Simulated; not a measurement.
# AgLi2Pb, a composed functional: a self-consistent calculation at fixed positions

Program: an electronic-structure code (development build), plane waves with its own PAW datasets. The cell is strained, with displaced atoms. It was generated, and needn't be a real material.

## Input

Lengths are in Å, energies in eV and positions fractional. Keys for the starting density, mixing and convergence are left out.

```yaml
crystal:
  lattice:
    - [-0.014074, 3.295371, 3.264877]
    - [3.297309, -0.009173, 3.259976]
    - [3.291511, 3.284672, -0.003374]
  atoms:
    - { symbol: Ag, position: [0.756448, 0.757095, 0.749414] }
    - { symbol: Li, position: [0.246043, 0.242123, 0.260971] }
    - { symbol: Pb, position: [0.986279, 0.024942, 0.976071] }
    - { symbol: Li, position: [0.505583, 0.509308, 0.496036] }
kpoints:
  mp_grid: { grid: [3, 3, 3], shift: [0, 0, 0] }
magnetization:
  spin_polarized: false
scf:
  occupations: { method: fermi_dirac }
hamiltonian:
  pseudopotentials: { kind: paw }
  xc:
    exchange: pbe
    correlation: pbe
    exx: { coeff: 0.367, omega: 0.105 }
basis:
  ecutwfc: 420
```

## Result

The hybrid ran on the mesh above. Its free energy and density were then corrected to a 5×5×5 mesh, by adding the change that a PBE run showed between the two meshes.

- Free energy: -19918.0071 eV per cell, -4979.5018 eV per atom (its zero depends on the PAW datasets)
- Valence electrons: 39
- k-points at the start of the run: 14
- Spin: not polarised

Electrons near each atom are the smooth valence density's integral over a sphere (radii in Å: Ag 1.40, Li 1.40, Pb 1.40). The spheres may overlap, only waves up to 11 Å⁻¹ are summed, and the values aren't ionic charges.

| Atom | Electrons |
|---|---|
| Ag 1 | 18.18 |
| Li 2 | 2.74 |
| Pb 3 | 12.18 |
| Li 4 | 2.65 |

Long-wave Fourier components of the smooth valence density, as the integral over the cell of the density times exp(-iG·r), in electrons:

| h k l | d, Å | Re | Im |
|---|---|---|---|
| 1 0 0 | 3.806 | 7.82 | 13.4 |
| 0 1 0 | 3.799 | 7.83 | 11.2 |
| 0 0 1 | 3.790 | 6.85 | 13.8 |
| 1 1 1 | 3.785 | 5.93 | -11.5 |
| 0 1 1 | 3.301 | -5.25 | 0.48 |
| 1 0 1 | 3.295 | -5.48 | 2.49 |
| 1 1 0 | 3.264 | -5.23 | 0.23 |
| 1 -1 0 | 2.339 | 18.6 | 1.35 |
| 1 1 2 | 2.325 | 18.4 | 0.27 |
| 1 0 -1 | 2.324 | 18.6 | -0.74 |
| 2 1 1 | 2.319 | 18.4 | -0.45 |
| 0 1 -1 | 2.318 | 18.3 | -2.04 |
| 1 2 1 | 2.318 | 18.5 | -1.79 |
| 1 -1 -1 | 1.993 | 2.65 | -6.43 |

This state isn't known to be the ground state.
